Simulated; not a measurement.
# In5Nb2, a composed functional: a self-consistent calculation at fixed positions

Program: an electronic-structure code (development build), plane waves with its own PAW datasets. The cell is a crystal's, with a point defect. It was generated, and needn't be a real material.

## Input

Lengths are in Å, energies in eV and positions fractional. Keys for the starting density, mixing and convergence are left out.

```yaml
crystal:
  lattice:
    - [9.014774, -0.085509, -0.070536]
    - [-0.042755, 4.591072, -0.082575]
    - [-0.035268, -0.082575, 4.546582]
  atoms:
    - { symbol: In, position: [0.023134, 0.518615, 0.473445] }
    - { symbol: In, position: [0.249968, 0.014991, 0.512307] }
    - { symbol: In, position: [0.762416, 0.979732, 0.517599] }
    - { symbol: In, position: [0.242038, 0.462706, 0.045146] }
    - { symbol: In, position: [0.768947, 0.399759, 0.99605] }
    - { symbol: Nb, position: [0.990172, 0.937764, 0.966341] }
    - { symbol: Nb, position: [0.495689, 0.934421, 0.918274] }
kpoints:
  mp_grid: { grid: [2, 4, 4], shift: [0.0, 0.0, 0.5] }
magnetization:
  spin_polarized: false
scf:
  occupations: { method: cold, width: 0.0285 }
  lower_state_search: "off"
hamiltonian:
  pseudopotentials: { kind: paw }
  xc: { exchange: { b88: 0.85, rpw86: 0.15 }, correlation: pbesol }
basis:
  ecutwfc: 420
```

## Result

- Free energy: -37307.4079 eV per cell, -5329.6297 eV per atom (its zero depends on the PAW datasets)
- Energy extrapolated to zero smearing: -37307.4076 eV per cell
- Valence electrons: 91
- k-points at the start of the run: 16
- Spin: not polarised

Electrons near each atom are the smooth valence density's integral over a sphere (radii in Å: In 1.40, Nb 1.40). The spheres may overlap, only waves up to 11 Å⁻¹ are summed, and the values aren't ionic charges.

| Atom | Electrons |
|---|---|
| In 1 | 11.56 |
| In 2 | 11.50 |
| In 3 | 11.50 |
| In 4 | 11.49 |
| In 5 | 11.49 |
| Nb 6 | 11.15 |
| Nb 7 | 10.92 |

Long-wave Fourier components of the smooth valence density, as its integral over the cell times exp(-iG·r), in electrons:

| h k l | d, Å | Re | Im |
|---|---|---|---|
| 1 0 0 | 9.013 | 14.9 | -1.44 |
| 0 1 0 | 4.588 | 9.68 | 0.76 |
| 0 0 1 | 4.544 | 7.36 | 4.38 |
| 2 0 0 | 4.506 | -10.9 | 1.76 |
| 1 -1 0 | 4.121 | -11.1 | 2.87 |
| 1 0 -1 | 4.084 | -3.90 | 6.09 |
| 1 1 0 | 4.057 | -8.40 | 3.53 |
| 1 0 1 | 4.031 | -10.6 | -1.93 |
| 0 1 -1 | 3.289 | -7.47 | -12.3 |
| 2 -1 0 | 3.246 | 3.26 | -8.75 |
| 2 0 -1 | 3.226 | 7.24 | -0.88 |
| 2 1 0 | 3.185 | 4.17 | 16.5 |
| 2 0 1 | 3.174 | 4.69 | 7.62 |
| 0 1 1 | 3.171 | -12.0 | 6.98 |

This state isn't known to be the ground state.
